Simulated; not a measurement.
# LiSi3Pd, PBE: a self-consistent calculation at fixed positions

Program: an electronic-structure code (development build), plane waves with its own PAW datasets. The cell is strained, with displaced atoms. It was generated, and needn't be a real material.

## Input

Lengths are in Å, energies in eV and positions fractional. Keys for the starting density, mixing and convergence are left out.

```yaml
crystal:
  lattice:
    - [0.042032, 4.044575, 0.027103]
    - [4.156683, 0.042032, -0.051516]
    - [2.164846, 2.008849, -5.14795]
  atoms:
    - { symbol: Li, position: [0.631377, 0.596282, 0.750008] }
    - { symbol: Si, position: [0.745813, 0.264698, 0.489479] }
    - { symbol: Si, position: [0.258331, 0.764874, 0.49011] }
    - { symbol: Pd, position: [0.983798, 0.996724, 0.014047] }
    - { symbol: Si, position: [0.38553, 0.386189, 0.218292] }
kpoints:
  mp_grid: { grid: [5, 5, 4], shift: [0.0, 0.5, 0.5] }
magnetization:
  spin_polarized: false
scf:
  occupations: { method: fermi_dirac }
  lower_state_search: "off"
hamiltonian:
  pseudopotentials: { kind: paw }
  xc: pbe
basis:
  ecutwfc: 420
```

## Result

- Free energy: -9082.9645 eV per cell, -1816.5929 eV per atom (its zero depends on the PAW datasets)
- Energy extrapolated to zero smearing: -9082.9204 eV per cell
- Valence electrons: 33
- k-points at the start of the run: 50
- Spin: not polarised

Electrons near each atom are the smooth valence density's integral over a sphere (radii in Å: Li 1.40, Si 1.40, Pd 1.40). The spheres may overlap, only waves up to 11 Å⁻¹ are summed, and the values aren't ionic charges.

| Atom | Electrons |
|---|---|
| Li 1 | 3.21 |
| Si 2 | 3.20 |
| Si 3 | 3.16 |
| Pd 4 | 16.95 |
| Si 5 | 3.36 |

Long-wave Fourier components of the smooth valence density, as its integral over the cell times exp(-iG·r), in electrons:

| h k l | d, Å | Re | Im |
|---|---|---|---|
| 0 0 1 | 5.134 | 10.7 | -1.74 |
| 0 1 1 | 3.886 | 11.0 | -1.60 |
| 0 1 0 | 3.818 | 10.5 | 0.31 |
| 1 0 0 | 3.780 | 10.6 | 1.81 |
| 1 0 1 | 3.745 | 10.7 | -0.21 |
| 1 1 1 | 2.928 | 12.3 | 0.81 |
| 1 -1 0 | 2.868 | 12.1 | 0.35 |
| 0 1 2 | 2.675 | 12.2 | -2.00 |
| 1 0 -1 | 2.631 | 11.9 | 2.60 |
| 0 1 -1 | 2.610 | 11.6 | 2.06 |
| 1 0 2 | 2.595 | 11.6 | -1.51 |
| 0 0 2 | 2.567 | 8.93 | -1.82 |
| 1 1 2 | 2.552 | 11.0 | 0.58 |
| 1 1 0 | 2.535 | 11.3 | -0.01 |

This state isn't known to be the ground state.
